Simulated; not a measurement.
# LuN, PBE: a self-consistent calculation at fixed positions

Program: an electronic-structure code (development build), plane waves with its own PAW datasets. The cell is a known structure type with other elements put in, then strained and with its atoms displaced. It was generated, and needn't be a real material.

## Input

Lengths are in Å, energies in eV and positions fractional. Keys for the starting density, mixing and convergence are left out.

```yaml
crystal:
  lattice:
    - [0.003457, 2.451598, 2.426348]
    - [2.4468, 0.024219, 2.405586]
    - [2.452942, 2.436978, 0.018077]
  atoms:
    - { symbol: Lu, position: [0.959471, 0.988332, 0.09068] }
    - { symbol: "N", position: [0.45787, 0.535509, 0.402729] }
kpoints:
  mp_grid: { grid: [6, 6, 6], shift: [0.0, 0.0, 0.0] }
magnetization:
  spin_polarized: false
scf:
  occupations: { method: fermi_dirac }
  lower_state_search: "off"
hamiltonian:
  pseudopotentials: { kind: paw }
  xc: pbe
basis:
  ecutwfc: 420
```

## Result

- Free energy: -15119.2820 eV per cell, -7559.6410 eV per atom (its zero depends on the PAW datasets)
- Energy extrapolated to zero smearing: -15119.2820 eV per cell
- Valence electrons: 30
- k-points at the start of the run: 112
- Spin: not polarised

Electrons near each atom are the smooth valence density's integral over a sphere (radii in Å: Lu 1.40, N 1.02). The spheres may overlap, only waves up to 11 Å⁻¹ are summed, and the values aren't ionic charges.

| Atom | Electrons |
|---|---|
| Lu 1 | 23.31 |
| N 2 | 4.95 |

Long-wave Fourier components of the smooth valence density, as its integral over the cell times exp(-iG·r), in electrons:

| h k l | d, Å | Re | Im |
|---|---|---|---|
| 1 1 1 | 2.822 | 13.5 | -6.02 |
| 1 0 0 | 2.817 | 12.8 | 3.31 |
| 0 0 1 | 2.794 | 11.2 | -10.8 |
| 0 1 0 | 2.785 | 13.2 | 1.93 |
| 0 1 1 | 2.448 | 15.9 | -6.05 |
| 1 0 1 | 2.432 | 16.0 | -2.40 |
| 1 1 0 | 2.407 | 16.9 | 4.91 |
| 1 1 2 | 1.729 | 7.73 | -6.22 |
| 2 1 1 | 1.724 | 11.4 | 1.33 |
| 1 -1 0 | 1.722 | 11.6 | 2.59 |
| 1 0 -1 | 1.717 | 8.51 | 7.19 |
| 1 2 1 | 1.715 | 11.6 | -1.13 |
| 0 1 -1 | 1.697 | 9.20 | 5.10 |
| 1 2 2 | 1.476 | 5.75 | -6.43 |

This state isn't known to be the ground state.
